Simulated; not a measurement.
# Co2LuSi2, PBE: a self-consistent calculation at fixed positions

Program: an electronic-structure code (development build), plane waves with its own PAW datasets. The cell is a known structure type with other elements put in, then strained and with its atoms displaced. It was generated, and needn't be a real material.

## Input

Lengths are in Å, energies in eV and positions fractional. Keys for the starting density, mixing and convergence are left out.

```yaml
crystal:
  lattice:
    - [-0.014876, 3.992143, -0.026295]
    - [3.960377, -0.014876, -0.012965]
    - [1.988746, 2.021075, -4.944815]
  atoms:
    - { symbol: Co, position: [0.72993, 0.269026, 0.50239] }
    - { symbol: Co, position: [0.279637, 0.728874, 0.510592] }
    - { symbol: Lu, position: [0.014393, 0.962285, 0.000825] }
    - { symbol: Si, position: [0.376741, 0.358313, 0.285844] }
    - { symbol: Si, position: [0.668834, 0.623671, 0.736858] }
kpoints:
  mp_grid: { grid: [5, 5, 4], shift: [0.5, 0.0, 0.0] }
magnetization:
  spin_polarized: false
scf:
  occupations: { method: fermi_dirac, width: 0.0706 }
  lower_state_search: "off"
hamiltonian:
  pseudopotentials: { kind: paw }
  xc: pbe
basis:
  ecutwfc: 420
```

## Result

- Free energy: -26259.7436 eV per cell, -5251.9487 eV per atom (its zero depends on the PAW datasets)
- Energy extrapolated to zero smearing: -26259.7075 eV per cell
- Valence electrons: 67
- k-points at the start of the run: 51
- Spin: not polarised

Electrons near each atom are the smooth valence density's integral over a sphere (radii in Å: Co 1.39, Lu 1.40, Si 1.40). The spheres may overlap, only waves up to 11 Å⁻¹ are summed, and the values aren't ionic charges.

| Atom | Electrons |
|---|---|
| Co 1 | 17.10 |
| Co 2 | 17.08 |
| Lu 3 | 22.77 |
| Si 4 | 3.84 |
| Si 5 | 3.73 |

Long-wave Fourier components of the smooth valence density, as its integral over the cell times exp(-iG·r), in electrons:

| h k l | d, Å | Re | Im |
|---|---|---|---|
| 0 0 1 | 4.925 | -9.73 | 1.18 |
| 1 0 1 | 3.717 | 21.7 | -1.66 |
| 0 1 1 | 3.683 | 19.2 | 4.35 |
| 1 0 0 | 3.683 | 12.6 | -1.29 |
| 0 1 0 | 3.666 | 12.7 | 4.33 |
| 1 -1 0 | 2.822 | -6.12 | -4.85 |
| 1 1 1 | 2.801 | -6.32 | 3.58 |
| 1 0 2 | 2.552 | 11.6 | -1.32 |
| 0 1 2 | 2.536 | 14.3 | 3.50 |
| 1 0 -1 | 2.519 | 19.2 | -1.35 |
| 0 1 -1 | 2.519 | 19.2 | 3.96 |
| 0 0 2 | 2.462 | 36.3 | -1.82 |
| 1 -1 1 | 2.454 | 35.3 | -6.48 |
| 1 1 2 | 2.449 | 36.8 | -0.25 |

This state isn't known to be the ground state.
